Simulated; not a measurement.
# Mg2Sb2Ba, PBE: a self-consistent calculation at fixed positions

Program: an electronic-structure code (development build), plane waves with its own PAW datasets. The cell is strained, with displaced atoms. It was generated, and needn't be a real material.

## Input

Lengths are in Å, energies in eV and positions fractional. Keys for the starting density, mixing and convergence are left out.

```yaml
crystal:
  lattice:
    - [2.380573, 4.355825, 0.028895]
    - [-2.267986, 4.290823, -0.098559]
    - [0.216431, -0.068299, 8.262466]
  atoms:
    - { symbol: Mg, position: [0.35702, 0.316938, 0.639511] }
    - { symbol: Mg, position: [0.697582, 0.616231, 0.379951] }
    - { symbol: Sb, position: [0.341144, 0.341735, 0.283652] }
    - { symbol: Sb, position: [0.711567, 0.685636, 0.720408] }
    - { symbol: Ba, position: [0.007531, 0.988885, 0.996666] }
kpoints:
  mp_grid: { grid: [4, 5, 2], shift: [0.5, 0.5, 0.0] }
magnetization:
  spin_polarized: false
scf:
  occupations: { method: fermi_dirac }
  lower_state_search: "off"
hamiltonian:
  pseudopotentials: { kind: paw }
  xc: pbe
basis:
  ecutwfc: 420
```

## Result

- Free energy: -22769.6531 eV per cell, -4553.9306 eV per atom (its zero depends on the PAW datasets)
- Energy extrapolated to zero smearing: -22769.6523 eV per cell
- Valence electrons: 60
- k-points at the start of the run: 20
- Spin: not polarised

Electrons near each atom are the smooth valence density's integral over a sphere (radii in Å: Mg 1.40, Sb 1.40, Ba 1.40). The spheres may overlap, only waves up to 11 Å⁻¹ are summed, and the values aren't ionic charges.

| Atom | Electrons |
|---|---|
| Mg 1 | 8.93 |
| Mg 2 | 8.88 |
| Sb 3 | 13.22 |
| Sb 4 | 13.29 |
| Ba 5 | 7.34 |

Long-wave Fourier components of the smooth valence density, as its integral over the cell times exp(-iG·r), in electrons:

| h k l | d, Å | Re | Im |
|---|---|---|---|
| 0 0 1 | 8.252 | -9.91 | 1.00 |
| 1 1 0 | 4.322 | -15.2 | 3.45 |
| 1 0 0 | 4.138 | -11.0 | 2.53 |
| 0 0 2 | 4.126 | -16.3 | 0.87 |
| 0 1 0 | 4.043 | -14.2 | -0.65 |
| 1 1 -1 | 3.856 | 6.23 | 4.76 |
| 1 1 1 | 3.801 | 17.5 | -4.63 |
| 1 0 1 | 3.759 | 2.20 | -0.48 |
| 0 1 -1 | 3.713 | 22.0 | -2.01 |
| 1 0 -1 | 3.641 | 19.9 | -2.88 |
| 0 1 1 | 3.554 | 3.68 | 4.16 |
| 1 1 -2 | 3.011 | 6.43 | -5.59 |
| 1 0 2 | 2.982 | 4.46 | 1.02 |
| 0 1 -2 | 2.971 | 16.2 | 3.85 |

This state isn't known to be the ground state.
